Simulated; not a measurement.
# Cs2PdC2, PBE with spin-orbit coupling: a self-consistent calculation at fixed positions

Program: an electronic-structure code (development build), plane waves with its own PAW datasets. The cell matches entry 1526416 of the Crystallography Open Database, at 1.019 times its volume per atom.

## Input

Lengths are in Å, energies in eV and positions fractional. Keys for the starting density, mixing and convergence are left out.

```yaml
crystal:
  lattice:
    - [5.65872668, 0.0, 0.0]
    - [-2.82936334, 4.9006006, 0.0]
    - [0.0, 0.0, 5.33069039]
  atoms:
    - { symbol: Cs, position: [0.3333, 0.6667, 0.2736] }
    - { symbol: Cs, position: [0.6667, 0.3333, 0.7264] }
    - { symbol: Pd, position: [0.0, 0.0, 0.0], spin: 1, spin_axis: [0.0, 0.0, 1.0] }
    - { symbol: C, position: [0.0, 0.0, 0.3811] }
    - { symbol: C, position: [0.0, 0.0, 0.6189] }
kpoints:
  mp_grid: { grid: [4, 4, 4], shift: [0.0, 0.0, 0.5] }
magnetization:
  noncollinear: true
  spin_orbit: true
scf:
  occupations: { method: cold, width: 0.0592 }
hamiltonian:
  pseudopotentials: { kind: paw_fr }
  xc: pbe
basis:
  ecutwfc: 420
```

## Result

- Free energy: -18826.7208 eV per cell, -3765.3442 eV per atom (its zero depends on the PAW datasets)
- Energy extrapolated to zero smearing: -18826.7208 eV per cell
- Valence electrons: 44
- k-points at the start of the run: 20
- Spin: spinor wavefunctions, with every site's spin moment under 0.01 μB

Electrons near each atom are the smooth valence density's integral over a sphere (radii in Å: Cs 1.40, Pd 1.40, C 1.06). The spheres may overlap, only waves up to 11 Å⁻¹ are summed, and the values aren't ionic charges.

| Atom | Electrons |
|---|---|
| Cs 1 | 6.70 |
| Cs 2 | 6.70 |
| Pd 3 | 17.49 |
| C 4 | 4.24 |
| C 5 | 4.24 |

Long-wave Fourier components of the smooth valence density, as its integral over the cell times exp(-iG·r), in electrons:

| h k l | d, Å | Re | Im |
|---|---|---|---|
| 0 0 1 | 5.331 | 8.77 | 0.00 |
| 1 -1 0 | 4.901 | 16.3 | 0.00 |
| 1 0 0 | 4.901 | 16.3 | 0.00 |
| 0 1 0 | 4.901 | 16.3 | 0.00 |
| 1 -1 1 | 3.608 | 16.8 | 0.00 |
| 1 -1 -1 | 3.608 | 2.67 | 0.00 |
| 1 0 1 | 3.608 | 2.67 | 0.00 |
| 1 0 -1 | 3.608 | 16.8 | 0.00 |
| 0 1 1 | 3.608 | 16.8 | 0.00 |
| 0 1 -1 | 3.608 | 2.67 | 0.00 |
| 1 -2 0 | 2.829 | 20.6 | 0.00 |
| 2 -1 0 | 2.829 | 20.6 | 0.00 |
| 1 1 0 | 2.829 | 20.6 | 0.00 |
| 0 0 2 | 2.665 | 6.59 | 0.00 |

This state isn't known to be the ground state.
